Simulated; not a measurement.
# SrTiO3, PBE: a self-consistent calculation at fixed positions

Program: an electronic-structure code (development build), plane waves with its own PAW datasets. The cell is strained, with displaced atoms. It was generated, and needn't be a real material.

## Input

Lengths are in Å, energies in eV and positions fractional. Keys for the starting density, mixing and convergence are left out.

```yaml
crystal:
  lattice:
    - [3.913182, 0.036378, -0.00374]
    - [0.036378, 3.831918, -0.122842]
    - [-0.00374, -0.122842, 3.880968]
  atoms:
    - { symbol: Sr, position: [0.987951, 0.989023, 0.025401] }
    - { symbol: Ti, position: [0.527358, 0.489998, 0.50326] }
    - { symbol: O, position: [0.023133, 0.471447, 0.504837] }
    - { symbol: O, position: [0.485074, 0.981418, 0.496766] }
    - { symbol: O, position: [0.485315, 0.503944, 0.976521] }
kpoints:
  mp_grid: { grid: [5, 5, 5], shift: [0.5, 0.5, 0.5] }
magnetization:
  spin_polarized: false
scf:
  occupations: { method: fermi_dirac }
  lower_state_search: "off"
hamiltonian:
  pseudopotentials: { kind: paw }
  xc: pbe
basis:
  ecutwfc: 420
```

## Result

- Free energy: -7754.0356 eV per cell, -1550.8071 eV per atom (its zero depends on the PAW datasets)
- Energy extrapolated to zero smearing: -7754.0356 eV per cell
- Valence electrons: 40
- k-points at the start of the run: 63
- Spin: not polarised

Electrons near each atom are the smooth valence density's integral over a sphere (radii in Å: Sr 1.40, Ti 1.40, O 0.95). The spheres may overlap, only waves up to 11 Å⁻¹ are summed, and the values aren't ionic charges.

| Atom | Electrons |
|---|---|
| Sr 1 | 8.10 |
| Ti 2 | 12.27 |
| O 3 | 5.75 |
| O 4 | 5.77 |
| O 5 | 5.76 |

Long-wave Fourier components of the smooth valence density, as its integral over the cell times exp(-iG·r), in electrons:

| h k l | d, Å | Re | Im |
|---|---|---|---|
| 1 0 0 | 3.913 | -7.53 | 0.22 |
| 0 0 1 | 3.875 | -7.75 | 0.03 |
| 0 1 0 | 3.826 | -7.54 | -0.30 |
| 0 1 -1 | 2.813 | 6.61 | 2.79 |
| 1 1 0 | 2.761 | 6.60 | -0.90 |
| 1 0 -1 | 2.755 | 6.42 | 1.01 |
| 1 0 1 | 2.752 | 6.59 | -1.44 |
| 1 -1 0 | 2.710 | 6.46 | 0.43 |
| 0 1 1 | 2.640 | 6.25 | -0.56 |
| 1 1 -1 | 2.300 | 8.19 | 2.06 |
| 1 -1 1 | 2.269 | 8.03 | 0.64 |
| 1 1 1 | 2.201 | 7.71 | 2.22 |
| 1 -1 -1 | 2.176 | 7.62 | 0.34 |
| 2 0 0 | 1.956 | 15.2 | -0.99 |

This state isn't known to be the ground state.
